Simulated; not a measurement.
# YGa3Sn2, r2SCAN: a self-consistent calculation at fixed positions

Program: an electronic-structure code (development build), plane waves with its own PAW datasets. The cell is a crystal's, with a point defect. It was generated, and needn't be a real material.

## Input

Lengths are in Å, energies in eV and positions fractional. Keys for the starting density, mixing and convergence are left out.

```yaml
crystal:
  lattice:
    - [-3.396416, 3.429372, 2.763376]
    - [3.396674, -3.593846, 2.964994]
    - [3.495012, 3.692442, -2.964679]
  atoms:
    - { symbol: "Y", position: [0.974271, 0.983988, 0.97459] }
    - { symbol: Ga, position: [0.2721, 0.243982, 0.588429] }
    - { symbol: Ga, position: [0.702312, 0.763852, 0.43577] }
    - { symbol: Ga, position: [0.684319, 0.297734, 0.018268] }
    - { symbol: Sn, position: [0.76993, 0.254431, 0.52588] }
    - { symbol: Sn, position: [0.207554, 0.742336, 0.499395] }
kpoints:
  mp_grid: { grid: [4, 4, 4], shift: [0.0, 0.5, 0.0] }
magnetization:
  spin_polarized: false
scf:
  occupations: { method: fermi_dirac }
  lower_state_search: "off"
hamiltonian:
  pseudopotentials: { kind: paw }
  xc: r2scan
basis:
  ecutwfc: 500
```

## Result

- Free energy: -27306.8326 eV per cell, -4551.1388 eV per atom (its zero depends on the PAW datasets)
- Energy extrapolated to zero smearing: -27306.7862 eV per cell
- Valence electrons: 78
- k-points at the start of the run: 32
- Spin: not polarised

Electrons near each atom are the smooth valence density's integral over a sphere (radii in Å: Y 1.40, Ga 1.40, Sn 1.40). The spheres may overlap, only waves up to 11 Å⁻¹ are summed, and the values aren't ionic charges.

| Atom | Electrons |
|---|---|
| Y 1 | 8.77 |
| Ga 2 | 12.10 |
| Ga 3 | 12.17 |
| Ga 4 | 11.99 |
| Sn 5 | 12.39 |
| Sn 6 | 12.40 |

Long-wave Fourier components of the smooth valence density, as its integral over the cell times exp(-iG·r), in electrons:

| h k l | d, Å | Re | Im |
|---|---|---|---|
| 0 0 1 | 5.019 | -23.1 | 3.29 |
| 1 -1 0 | 4.880 | -1.19 | -5.82 |
| 0 1 -1 | 4.587 | -6.69 | -11.9 |
| 0 1 0 | 4.404 | 4.64 | -9.60 |
| 1 0 -1 | 4.399 | -5.95 | 8.07 |
| 1 0 0 | 4.339 | 2.25 | 10.9 |
| 1 -1 1 | 3.555 | 1.43 | -4.88 |
| 1 -1 -1 | 3.445 | -1.63 | -8.66 |
| 1 1 -1 | 2.861 | 15.0 | 2.24 |
| 0 1 -2 | 2.853 | 20.8 | -7.70 |
| 1 -2 1 | 2.802 | 1.86 | -5.63 |
| 1 0 -2 | 2.777 | 11.1 | 9.03 |
| 1 0 1 | 2.732 | 8.66 | 9.79 |
| 1 -2 0 | 2.732 | 16.0 | -4.08 |

This state isn't known to be the ground state.
